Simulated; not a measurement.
# O3Au3La3, revPBE0: a self-consistent calculation at fixed positions

Program: an electronic-structure code (development build), plane waves with its own PAW datasets. The cell is a known structure type with other elements put in, at an estimated volume. It was generated, and needn't be a real material.

## Input

Lengths are in Å, energies in eV and positions fractional. Keys for the starting density, mixing and convergence are left out.

```yaml
crystal:
  lattice:
    - [3.625669, 6.279841, 0.0]
    - [-3.625669, 6.279841, 0.0]
    - [0.0, 0.0, 3.835959]
  atoms:
    - { symbol: O, position: [0.75076, 0.24924, 0.5] }
    - { symbol: O, position: [0.24924, 0.0, 0.5] }
    - { symbol: O, position: [0.0, 0.75076, 0.5] }
    - { symbol: Au, position: [0.0, 0.0, 0.0] }
    - { symbol: La, position: [0.40929, 0.59071, 0.0] }
    - { symbol: La, position: [0.59071, 0.0, 0.0] }
    - { symbol: La, position: [0.0, 0.40929, 0.0] }
    - { symbol: Au, position: [0.6667, 0.6666, 0.5] }
    - { symbol: Au, position: [0.3333, 0.3334, 0.5] }
kpoints:
  mp_grid: { grid: [2, 2, 3], shift: [0, 0, 0] }
magnetization:
  spin_polarized: false
scf:
  occupations: { method: fermi_dirac }
hamiltonian:
  pseudopotentials: { kind: paw }
  xc: revpbe0
basis:
  ecutwfc: 420
```

## Result

The hybrid ran on the mesh above. Its free energy and density were then corrected to a 3×3×5 mesh, by adding the change that a revPBE run showed between the two meshes.

- Free energy: -59948.3562 eV per cell, -6660.9285 eV per atom (its zero depends on the PAW datasets)
- Valence electrons: 108
- k-points at the start of the run: 6
- Spin: not polarised

Electrons near each atom are the smooth valence density's integral over a sphere (radii in Å: O 0.95, Au 1.40, La 1.40). The spheres may overlap, only waves up to 11 Å⁻¹ are summed, and the values aren't ionic charges.

| Atom | Electrons |
|---|---|
| O 1 | 5.44 |
| O 2 | 5.44 |
| O 3 | 5.44 |
| Au 4 | 17.66 |
| La 5 | 8.19 |
| La 6 | 8.19 |
| La 7 | 8.19 |
| Au 8 | 18.14 |
| Au 9 | 18.14 |

Long-wave Fourier components of the smooth valence density, as its integral over the cell times exp(-iG·r), in electrons:

| h k l | d, Å | Re | Im |
|---|---|---|---|
| 0 1 0 | 6.280 | 0.02 | 0.00 |
| 1 0 0 | 6.280 | 0.04 | -0.01 |
| 1 1 0 | 6.280 | 0.04 | -0.01 |
| 0 0 1 | 3.836 | -12.7 | 0.00 |
| 1 -1 0 | 3.626 | 29.3 | 0.39 |
| 1 2 0 | 3.626 | 29.3 | 0.39 |
| 2 1 0 | 3.626 | 29.3 | -0.36 |
| 0 1 1 | 3.274 | 17.2 | 0.00 |
| 0 1 -1 | 3.274 | 17.2 | 0.00 |
| 1 0 1 | 3.274 | 17.2 | -0.01 |
| 1 0 -1 | 3.274 | 17.2 | -0.01 |
| 1 1 1 | 3.274 | 17.2 | -0.01 |
| 1 1 -1 | 3.274 | 17.2 | -0.01 |
| 0 2 0 | 3.140 | 3.09 | 0.00 |

This state isn't known to be the ground state.
